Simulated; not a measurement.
# Cu2Sc2O4, r2SCAN: a self-consistent calculation at fixed positions

Program: an electronic-structure code (development build), plane waves with its own PAW datasets. The cell matches entry 4000157 of the Crystallography Open Database, at 1.019 times its volume per atom.

## Input

Lengths are in Å, energies in eV and positions fractional. Keys for the starting density, mixing and convergence are left out.

```yaml
crystal:
  lattice:
    - [3.23660403, 0.0, 0.0]
    - [-1.61830201, 2.80298382, 0.0]
    - [0.0, 0.0, 11.48102334]
  atoms:
    - { symbol: Cu, position: [0.3333, 0.6667, 0.25] }
    - { symbol: Cu, position: [0.6666, 0.3333, 0.75] }
    - { symbol: Sc, position: [0.0, 0.0, 0.0] }
    - { symbol: Sc, position: [0.0, 0.0, 0.5] }
    - { symbol: O, position: [0.3333, 0.6667, 0.08941] }
    - { symbol: O, position: [0.6666, 0.3333, 0.58941] }
    - { symbol: O, position: [0.3333, 0.6667, 0.41059] }
    - { symbol: O, position: [0.6667, 0.3334, 0.91059] }
kpoints:
  mp_grid: { grid: [6, 6, 2], shift: [0.0, 0.0, 0.5] }
magnetization:
  spin_polarized: false
scf:
  occupations: { method: cold, width: 0.2544 }
hamiltonian:
  pseudopotentials: { kind: paw }
  xc: r2scan
basis:
  ecutwfc: 500
```

## Result

- Free energy: -19828.3304 eV per cell, -2478.5413 eV per atom (its zero depends on the PAW datasets)
- Energy extrapolated to zero smearing: -19828.3304 eV per cell
- Valence electrons: 84
- k-points at the start of the run: 36
- Spin: not polarised

Electrons near each atom are the smooth valence density's integral over a sphere (radii in Å: Cu 1.40, Sc 1.40, O 0.95). The spheres may overlap, only waves up to 11 Å⁻¹ are summed, and the values aren't ionic charges.

| Atom | Electrons |
|---|---|
| Cu 1 | 18.94 |
| Cu 2 | 18.94 |
| Sc 3 | 9.86 |
| Sc 4 | 9.86 |
| O 5 | 5.80 |
| O 6 | 5.80 |
| O 7 | 5.80 |
| O 8 | 5.80 |

Long-wave Fourier components of the smooth valence density, as its integral over the cell times exp(-iG·r), in electrons:

| h k l | d, Å | Re | Im |
|---|---|---|---|
| 0 0 2 | 5.740 | -7.11 | 0.00 |
| 0 0 4 | 2.870 | 29.8 | 0.00 |
| 0 1 0 | 2.803 | -11.0 | 0.00 |
| 1 0 0 | 2.803 | -11.0 | -0.01 |
| 1 -1 0 | 2.803 | -11.0 | -0.01 |
| 0 1 1 | 2.723 | 31.8 | 0.00 |
| 0 1 -1 | 2.723 | -31.8 | 0.00 |
| 1 0 1 | 2.723 | -31.8 | -0.01 |
| 1 0 -1 | 2.723 | 31.8 | 0.01 |
| 1 -1 1 | 2.723 | 31.8 | 0.01 |
| 1 -1 -1 | 2.723 | -31.8 | -0.01 |
| 0 1 2 | 2.519 | 20.6 | 0.00 |
| 0 1 -2 | 2.519 | 20.6 | 0.00 |
| 1 0 2 | 2.519 | 20.6 | 0.01 |

This state isn't known to be the ground state.
